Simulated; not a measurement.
# Li3PrHg2, a composed functional: a self-consistent calculation at fixed positions

Program: an electronic-structure code (development build), plane waves with its own PAW datasets. The cell is a known structure type with other elements put in, at an estimated volume. It was generated, and needn't be a real material.

## Input

Lengths are in Å, energies in eV and positions fractional. Keys for the starting density, mixing and convergence are left out.

```yaml
crystal:
  lattice:
    - [2.282641, 3.953647, 0.0]
    - [-2.282641, 3.953647, 0.0]
    - [0.0, 0.0, 7.272642]
  atoms:
    - { symbol: Li, position: [0.3333, 0.3334, 0.644] }
    - { symbol: Li, position: [0.6667, 0.6666, 0.356] }
    - { symbol: Li, position: [0.0, 0.0, 0.5] }
    - { symbol: Pr, position: [0.0, 0.0, 0.0] }
    - { symbol: Hg, position: [0.3333, 0.3334, 0.25219] }
    - { symbol: Hg, position: [0.6667, 0.6666, 0.74781] }
kpoints:
  mp_grid: { grid: [5, 5, 3], shift: [0.0, 0.0, 0.0] }
magnetization:
  spin_polarized: false
scf:
  occupations: { method: gaussian, width: 0.11 }
  lower_state_search: "off"
hamiltonian:
  pseudopotentials: { kind: paw }
  xc:
    exchange: { pbe: { weight: 1.0, kappa: 0.709, mu: 0.2445 } }
    correlation: { pbe: { weight: 1.0, beta: 0.0555 } }
basis:
  ecutwfc: 420
```

## Result

- Free energy: -35294.2133 eV per cell, -5882.3689 eV per atom (its zero depends on the PAW datasets)
- Energy extrapolated to zero smearing: -35294.1356 eV per cell
- Valence electrons: 62
- k-points at the start of the run: 24
- Spin: not polarised

Electrons near each atom are the smooth valence density's integral over a sphere (radii in Å: Li 1.40, Pr 1.40, Hg 1.40). The spheres may overlap, only waves up to 11 Å⁻¹ are summed, and the values aren't ionic charges.

| Atom | Electrons |
|---|---|
| Li 1 | 2.74 |
| Li 2 | 2.74 |
| Li 3 | 2.58 |
| Pr 4 | 10.35 |
| Hg 5 | 18.66 |
| Hg 6 | 18.66 |

Long-wave Fourier components of the smooth valence density, as its integral over the cell times exp(-iG·r), in electrons:

| h k l | d, Å | Re | Im |
|---|---|---|---|
| 0 0 1 | 7.273 | 4.49 | 0.00 |
| 0 1 0 | 3.954 | -7.46 | 0.00 |
| 1 0 0 | 3.954 | -7.45 | 0.00 |
| 1 1 0 | 3.954 | -7.45 | 0.00 |
| 0 0 2 | 3.636 | -20.6 | 0.00 |
| 0 1 1 | 3.474 | -15.3 | 0.00 |
| 0 1 -1 | 3.474 | 27.5 | 0.00 |
| 1 0 1 | 3.474 | -15.3 | 0.00 |
| 1 0 -1 | 3.474 | 27.5 | 0.00 |
| 1 1 1 | 3.474 | 27.5 | 0.00 |
| 1 1 -1 | 3.474 | -15.3 | 0.00 |
| 0 1 2 | 2.676 | 15.6 | 0.00 |
| 0 1 -2 | 2.676 | 20.4 | 0.00 |
| 1 0 2 | 2.676 | 15.6 | 0.00 |

This state isn't known to be the ground state.
